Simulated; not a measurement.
# Bi2Ag2K4, PBE: a self-consistent calculation at fixed positions

Program: an electronic-structure code (development build), plane waves with its own PAW datasets. The cell is a crystal's, with a point defect. It was generated, and needn't be a real material.

## Input

Lengths are in Å, energies in eV and positions fractional. Keys for the starting density, mixing and convergence are left out.

```yaml
crystal:
  lattice:
    - [5.390447, 4.311484, -0.029082]
    - [5.174411, -4.039248, -0.194651]
    - [0.134113, -0.125066, -6.403874]
  atoms:
    - { symbol: Bi, position: [0.230262, 0.758758, 0.755892] }
    - { symbol: Ag, position: [0.78097, 0.223247, 0.250617] }
    - { symbol: Bi, position: [0.489144, 0.505237, 0.006655] }
    - { symbol: Ag, position: [0.507096, 0.507115, 0.508636] }
    - { symbol: K, position: [0.703158, 0.94991, 0.719784] }
    - { symbol: K, position: [0.312616, 0.019655, 0.237897] }
    - { symbol: K, position: [0.969735, 0.668378, 0.25895] }
    - { symbol: K, position: [0.036472, 0.327471, 0.757567] }
kpoints:
  mp_grid: { grid: [3, 3, 3], shift: [0.0, 0.0, 0.5] }
magnetization:
  spin_polarized: false
scf:
  occupations: { method: fermi_dirac, width: 0.0367 }
  lower_state_search: "off"
hamiltonian:
  pseudopotentials: { kind: paw }
  xc: pbe
basis:
  ecutwfc: 420
```

## Result

- Free energy: -46125.8794 eV per cell, -5765.7349 eV per atom (its zero depends on the PAW datasets)
- Energy extrapolated to zero smearing: -46125.8778 eV per cell
- Valence electrons: 104
- k-points at the start of the run: 14
- Spin: not polarised

Electrons near each atom are the smooth valence density's integral over a sphere (radii in Å: Bi 1.40, Ag 1.40, K 1.40). The spheres may overlap, only waves up to 11 Å⁻¹ are summed, and the values aren't ionic charges.

| Atom | Electrons |
|---|---|
| Bi 1 | 13.06 |
| Ag 2 | 18.01 |
| Bi 3 | 12.97 |
| Ag 4 | 17.98 |
| K 5 | 7.83 |
| K 6 | 7.83 |
| K 7 | 7.83 |
| K 8 | 7.84 |

Long-wave Fourier components of the smooth valence density, as the integral over the cell of the density times exp(-iG·r), in electrons:

| h k l | d, Å | Re | Im |
|---|---|---|---|
| 1 0 0 | 6.715 | -15.5 | 4.01 |
| 0 0 1 | 6.396 | -4.90 | -4.14 |
| 0 1 0 | 6.378 | -19.0 | -1.69 |
| 1 1 0 | 5.273 | 40.2 | -0.97 |
| 0 1 1 | 4.653 | -14.1 | -3.56 |
| 1 0 -1 | 4.644 | -12.3 | -2.32 |
| 1 0 1 | 4.619 | 21.7 | -5.12 |
| 0 1 -1 | 4.391 | 21.6 | 1.63 |
| 1 -1 0 | 4.169 | -4.20 | 4.85 |
| 1 1 1 | 4.159 | -5.99 | -5.04 |
| 1 1 -1 | 3.984 | -2.01 | 4.80 |
| 1 -1 -1 | 3.560 | 10.2 | -6.43 |
| 1 -1 1 | 3.429 | -20.0 | 6.01 |
| 2 0 0 | 3.358 | 2.71 | 3.48 |

This state isn't known to be the ground state.
